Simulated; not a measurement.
# BrSn3, PBE: a self-consistent calculation at fixed positions

Program: an electronic-structure code (development build), plane waves with its own PAW datasets. The cell is a known structure type with other elements put in, then strained and with its atoms displaced. It was generated, and needn't be a real material.

## Input

Lengths are in Å, energies in eV and positions fractional. Keys for the starting density, mixing and convergence are left out.

```yaml
crystal:
  lattice:
    - [4.695665, -0.119491, -0.102232]
    - [-0.119491, 4.880207, -0.025902]
    - [-0.102232, -0.025902, 4.777426]
  atoms:
    - { symbol: Br, position: [0.026279, 0.989324, 0.027953] }
    - { symbol: Sn, position: [0.97862, 0.494998, 0.500287] }
    - { symbol: Sn, position: [0.517778, 0.018023, 0.511322] }
    - { symbol: Sn, position: [0.512386, 0.519366, 0.015652] }
kpoints:
  mp_grid: { grid: [4, 4, 4], shift: [0.5, 0.5, 0.5] }
magnetization:
  spin_polarized: false
scf:
  occupations: { method: fermi_dirac }
  lower_state_search: "off"
hamiltonian:
  pseudopotentials: { kind: paw }
  xc: pbe
basis:
  ecutwfc: 420
```

## Result

- Free energy: -20855.2494 eV per cell, -5213.8123 eV per atom (its zero depends on the PAW datasets)
- Energy extrapolated to zero smearing: -20855.1851 eV per cell
- Valence electrons: 49
- k-points at the start of the run: 32
- Spin: not polarised

Electrons near each atom are the smooth valence density's integral over a sphere (radii in Å: Br 1.40, Sn 1.40). The spheres may overlap, only waves up to 11 Å⁻¹ are summed, and the values aren't ionic charges.

| Atom | Electrons |
|---|---|
| Br 1 | 6.01 |
| Sn 2 | 12.09 |
| Sn 3 | 12.06 |
| Sn 4 | 12.07 |

Long-wave Fourier components of the smooth valence density, as its integral over the cell times exp(-iG·r), in electrons:

| h k l | d, Å | Re | Im |
|---|---|---|---|
| 0 1 0 | 4.875 | -6.09 | 0.09 |
| 0 0 1 | 4.774 | -6.13 | -1.13 |
| 1 0 0 | 4.688 | -6.04 | 2.70 |
| 1 -1 0 | 3.467 | -5.52 | -1.36 |
| 0 1 -1 | 3.432 | -5.51 | 1.74 |
| 1 0 -1 | 3.420 | -5.36 | -1.73 |
| 0 1 1 | 3.390 | -5.04 | 3.48 |
| 1 1 0 | 3.297 | -5.16 | -1.58 |
| 1 0 1 | 3.274 | -5.41 | -2.34 |
| 1 -1 -1 | 2.837 | 25.5 | 2.31 |
| 1 -1 1 | 2.775 | 24.8 | -1.14 |
| 1 1 -1 | 2.764 | 24.7 | -0.48 |
| 1 1 1 | 2.665 | 23.2 | -3.68 |
| 0 2 0 | 2.438 | 21.2 | -2.42 |

This state isn't known to be the ground state.
